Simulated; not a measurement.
# Bi2Er2, PBE: a self-consistent calculation at fixed positions

Program: an electronic-structure code (development build), plane waves with its own PAW datasets. The cell matches entry 1539423 of the Crystallography Open Database, at 0.972 times its volume per atom.

## Input

Lengths are in Å, energies in eV and positions fractional. Keys for the starting density, mixing and convergence are left out.

```yaml
crystal:
  lattice:
    - [3.0641438, 3.0641438, 6.1282876]
    - [-3.0641438, 3.0641438, 0.0]
    - [3.0641438, 3.0641438, 0.0]
  atoms:
    - { symbol: Bi, position: [0.0, 0.0, 0.0] }
    - { symbol: Bi, position: [0.5, 0.5, 0.0] }
    - { symbol: Er, position: [0.0, 0.5, 0.5], spin: 3.0 }
    - { symbol: Er, position: [0.5, 0.0, 0.5], spin: -3.0 }
kpoints:
  mp_grid: { grid: [3, 4, 5], shift: [0.5, 0.0, 0.5] }
magnetization:
  spin_polarized: true
scf:
  occupations: { method: gaussian, width: 0.0468 }
hamiltonian:
  pseudopotentials: { kind: paw }
  xc: pbe
basis:
  ecutwfc: 420
```

## Result

- Free energy: -48970.3721 eV per cell, -12242.5930 eV per atom (its zero depends on the PAW datasets)
- Energy extrapolated to zero smearing: -48970.3655 eV per cell
- Valence electrons: 74
- k-points at the start of the run: 24
- Spin: collinear
- Total spin moment of the cell: about 0.0 μB

Electrons near each atom are the smooth valence density's integral over a sphere (radii in Å: Bi 1.40, Er 1.40). The spheres may overlap, only waves up to 11 Å⁻¹ are summed, and the values aren't ionic charges. The spin moments are the program's own, from other spheres that don't overlap.

| Atom | Electrons | Spin moment, μB |
|---|---|---|
| Bi 1 | 13.12 | 0.00 |
| Bi 2 | 13.12 | 0.00 |
| Er 3 | 19.94 | 2.62 |
| Er 4 | 19.94 | -2.62 |

Long-wave Fourier components of the smooth valence density, as its integral over the cell times exp(-iG·r), in electrons:

| h k l | d, Å | Re | Im |
|---|---|---|---|
| 0 0 1 | 3.538 | -13.1 | 0.00 |
| 1 1 0 | 3.538 | -13.1 | 0.00 |
| 1 -1 0 | 3.538 | -13.1 | 0.00 |
| 2 0 1 | 3.538 | -13.1 | 0.00 |
| 1 1 1 | 3.064 | 45.5 | 0.00 |
| 1 -1 1 | 3.064 | 45.5 | 0.00 |
| 2 0 0 | 3.064 | 45.5 | 0.00 |
| 0 2 0 | 2.167 | 32.2 | 0.00 |
| 1 1 -1 | 2.167 | 32.2 | 0.00 |
| 1 -1 -1 | 2.167 | 32.2 | 0.00 |
| 2 0 2 | 2.167 | 32.2 | 0.00 |
| 3 1 1 | 2.167 | 32.2 | 0.00 |
| 3 -1 1 | 2.167 | 32.2 | 0.00 |
| 0 2 1 | 1.848 | -11.3 | 0.00 |

This state isn't known to be the ground state. An open f shell has many self-consistent states, and a run often ends in a higher one.
